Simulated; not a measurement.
# Ir2Si2Y, PBE: a self-consistent calculation at fixed positions

Program: an electronic-structure code (development build), plane waves with its own PAW datasets. The cell is a known structure type with other elements put in, then strained and with its atoms displaced. It was generated, and needn't be a real material.

## Input

Lengths are in Å, energies in eV and positions fractional. Keys for the starting density, mixing and convergence are left out.

```yaml
crystal:
  lattice:
    - [0.042986, 4.095255, -0.007122]
    - [4.110348, 0.042986, -0.021508]
    - [2.103178, 2.077899, -5.047562]
  atoms:
    - { symbol: Ir, position: [0.754183, 0.218493, 0.533417] }
    - { symbol: Ir, position: [0.250131, 0.713477, 0.472175] }
    - { symbol: Si, position: [0.339638, 0.443675, 0.248519] }
    - { symbol: Si, position: [0.662106, 0.564038, 0.759217] }
    - { symbol: "Y", position: [0.936804, 0.978232, 0.022456] }
kpoints:
  mp_grid: { grid: [5, 5, 4], shift: [0.5, 0.0, 0.5] }
magnetization:
  spin_polarized: false
scf:
  occupations: { method: fermi_dirac }
  lower_state_search: "off"
hamiltonian:
  pseudopotentials: { kind: paw }
  xc: pbe
basis:
  ecutwfc: 420
```

## Result

- Free energy: -28993.3491 eV per cell, -5798.6698 eV per atom (its zero depends on the PAW datasets)
- Energy extrapolated to zero smearing: -28993.3240 eV per cell
- Valence electrons: 53
- k-points at the start of the run: 50
- Spin: not polarised

Electrons near each atom are the smooth valence density's integral over a sphere (radii in Å: Ir 1.40, Si 1.40, Y 1.40). The spheres may overlap, only waves up to 11 Å⁻¹ are summed, and the values aren't ionic charges.

| Atom | Electrons |
|---|---|
| Ir 1 | 16.28 |
| Ir 2 | 16.50 |
| Si 3 | 4.78 |
| Si 4 | 4.10 |
| Y 5 | 8.92 |

Long-wave Fourier components of the smooth valence density, as its integral over the cell times exp(-iG·r), in electrons:

| h k l | d, Å | Re | Im |
|---|---|---|---|
| 0 0 1 | 5.033 | -19.1 | -0.68 |
| 0 1 1 | 3.819 | 10.2 | 1.03 |
| 1 0 1 | 3.797 | -1.72 | 1.98 |
| 0 1 0 | 3.791 | 2.80 | 0.91 |
| 1 0 0 | 3.788 | 4.50 | 2.58 |
| 1 1 1 | 2.931 | -12.0 | -1.67 |
| 1 -1 0 | 2.871 | -12.3 | 5.68 |
| 0 1 2 | 2.612 | -1.10 | -1.98 |
| 1 0 2 | 2.599 | 11.6 | 0.13 |
| 1 0 -1 | 2.591 | 7.88 | 2.30 |
| 0 1 -1 | 2.586 | 1.66 | 0.46 |
| 1 1 2 | 2.544 | 18.8 | 3.60 |
| 1 1 0 | 2.522 | 19.8 | 5.37 |
| 0 0 2 | 2.517 | 17.7 | -1.58 |

This state isn't known to be the ground state.
